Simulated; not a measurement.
# Yb4P2S8, r2SCAN: a self-consistent calculation at fixed positions

Program: an electronic-structure code (development build), plane waves with its own PAW datasets. The cell is a known structure type with other elements put in, then strained and with its atoms displaced. It was generated, and needn't be a real material.

## Input

Lengths are in Å, energies in eV and positions fractional. Keys for the starting density, mixing and convergence are left out.

```yaml
crystal:
  lattice:
    - [0.214365, 5.692688, 5.199161]
    - [5.497177, 0.213551, 5.199975]
    - [5.591016, 5.78734, 0.119713]
  atoms:
    - { symbol: Yb, position: [0.609567, 0.640976, 0.613685] }
    - { symbol: Yb, position: [0.105541, 0.62415, 0.636591] }
    - { symbol: Yb, position: [0.621718, 0.599797, 0.133926] }
    - { symbol: Yb, position: [0.640814, 0.131498, 0.610306] }
    - { symbol: P, position: [0.02703, 0.967419, 0.016468] }
    - { symbol: P, position: [0.237065, 0.252757, 0.238244] }
    - { symbol: S, position: [0.385062, 0.371052, 0.347242] }
    - { symbol: S, position: [0.371796, 0.856485, 0.894594] }
    - { symbol: S, position: [0.371967, 0.375684, 0.868958] }
    - { symbol: S, position: [0.867516, 0.394308, 0.856326] }
    - { symbol: S, position: [0.873375, 0.376595, 0.373061] }
    - { symbol: S, position: [0.878337, 0.870867, 0.856401] }
    - { symbol: S, position: [0.381303, 0.884925, 0.391584] }
    - { symbol: S, position: [0.859498, 0.856618, 0.408481] }
kpoints:
  mp_grid: { grid: [3, 3, 3], shift: [0.5, 0.0, 0.5] }
magnetization:
  spin_polarized: false
scf:
  occupations: { method: fermi_dirac, width: 0.1407 }
  lower_state_search: standard
hamiltonian:
  pseudopotentials: { kind: paw }
  xc: r2scan
basis:
  ecutwfc: 500
```

## Result

- Free energy: -64005.2241 eV per cell, -4571.8017 eV per atom (its zero depends on the PAW datasets)
- Energy extrapolated to zero smearing: -64004.7176 eV per cell
- Valence electrons: 154
- k-points at the start of the run: 14
- Spin: not polarised

Electrons near each atom are the smooth valence density's integral over a sphere (radii in Å: Yb 1.40, P 1.39, S 1.32). The spheres may overlap, only waves up to 11 Å⁻¹ are summed, and the values aren't ionic charges.

| Atom | Electrons |
|---|---|
| Yb 1 | 22.23 |
| Yb 2 | 22.19 |
| Yb 3 | 22.16 |
| Yb 4 | 22.15 |
| P 5 | 4.22 |
| P 6 | 4.39 |
| S 7 | 5.42 |
| S 8 | 5.51 |
| S 9 | 5.44 |
| S 10 | 5.44 |
| S 11 | 5.53 |
| S 12 | 5.39 |
| S 13 | 5.43 |
| S 14 | 5.52 |

Long-wave Fourier components of the smooth valence density, as its integral over the cell times exp(-iG·r), in electrons:

| h k l | d, Å | Re | Im |
|---|---|---|---|
| 1 1 1 | 6.430 | -25.3 | -27.1 |
| 0 0 1 | 6.237 | -29.3 | 25.0 |
| 0 1 0 | 6.117 | -29.1 | 26.5 |
| 1 0 0 | 6.111 | -25.2 | 28.2 |
| 1 0 1 | 5.626 | 1.23 | -1.10 |
| 0 1 1 | 5.430 | -7.92 | -0.05 |
| 1 1 0 | 5.138 | 2.79 | 0.01 |
| 1 1 2 | 4.019 | 5.17 | -5.87 |
| 2 1 1 | 3.834 | 4.68 | -7.28 |
| 1 -1 0 | 3.803 | 4.25 | -1.57 |
| 1 2 1 | 3.773 | 4.00 | 10.3 |
| 0 1 -1 | 3.754 | 4.86 | -3.09 |
| 1 0 -1 | 3.692 | 4.69 | -11.1 |
| 2 1 2 | 3.433 | 31.1 | -18.9 |

This state isn't known to be the ground state.
